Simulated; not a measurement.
# P3LaPd2, B3LYP: a self-consistent calculation at fixed positions

Program: an electronic-structure code (development build), plane waves with its own PAW datasets. The cell is a known structure type with other elements put in, at an estimated volume. It was generated, and needn't be a real material.

## Input

Lengths are in Å, energies in eV and positions fractional. Keys for the starting density, mixing and convergence are left out.

```yaml
crystal:
  lattice:
    - [5.353288, 0.0, 0.0]
    - [-2.676644, 4.636084, 0.0]
    - [0.0, 0.0, 4.204673]
  atoms:
    - { symbol: P, position: [0.5, 0.0, 0.5] }
    - { symbol: P, position: [0.5, 0.5, 0.5] }
    - { symbol: P, position: [0.0, 0.5, 0.5] }
    - { symbol: La, position: [0.0, 0.0, 0.0] }
    - { symbol: Pd, position: [0.3333, 0.6667, 0.0] }
    - { symbol: Pd, position: [0.6666, 0.3333, 0.0] }
kpoints:
  mp_grid: { grid: [2, 2, 3], shift: [0, 0, 0] }
magnetization:
  spin_polarized: false
scf:
  occupations: { method: fermi_dirac }
hamiltonian:
  pseudopotentials: { kind: paw }
  xc: b3lyp
basis:
  ecutwfc: 420
```

## Result

The hybrid ran on the mesh above. Its free energy and density were then corrected to a 4×4×4 mesh, by adding the change that a BLYP run showed between the two meshes.

- Free energy: -22518.0399 eV per cell, -3753.0067 eV per atom (its zero depends on the PAW datasets)
- Valence electrons: 62
- k-points at the start of the run: 6
- Spin: not polarised

Electrons near each atom are the smooth valence density's integral over a sphere (radii in Å: P 1.39, La 1.40, Pd 1.40). The spheres may overlap, only waves up to 11 Å⁻¹ are summed, and the values aren't ionic charges.

| Atom | Electrons |
|---|---|
| P 1 | 4.59 |
| P 2 | 4.56 |
| P 3 | 4.56 |
| La 4 | 8.16 |
| Pd 5 | 17.53 |
| Pd 6 | 17.53 |

Long-wave Fourier components of the smooth valence density, as its integral over the cell times exp(-iG·r), in electrons:

| h k l | d, Å | Re | Im |
|---|---|---|---|
| 0 1 0 | 4.636 | -11.3 | 0.00 |
| 1 0 0 | 4.636 | -11.3 | -0.01 |
| 1 -1 0 | 4.636 | -11.3 | -0.01 |
| 0 0 1 | 4.205 | 25.8 | 0.00 |
| 0 1 1 | 3.115 | -5.95 | 0.00 |
| 0 1 -1 | 3.115 | -5.95 | 0.00 |
| 1 0 1 | 3.115 | -5.95 | 0.00 |
| 1 0 -1 | 3.115 | -5.95 | 0.00 |
| 1 -1 1 | 3.115 | -5.95 | 0.00 |
| 1 -1 -1 | 3.115 | -5.95 | 0.00 |
| 1 1 0 | 2.677 | 22.8 | 0.01 |
| 1 -2 0 | 2.677 | 22.8 | 0.01 |
| 2 -1 0 | 2.677 | 22.9 | 0.01 |
| 0 2 0 | 2.318 | -4.48 | 0.00 |

This state isn't known to be the ground state.
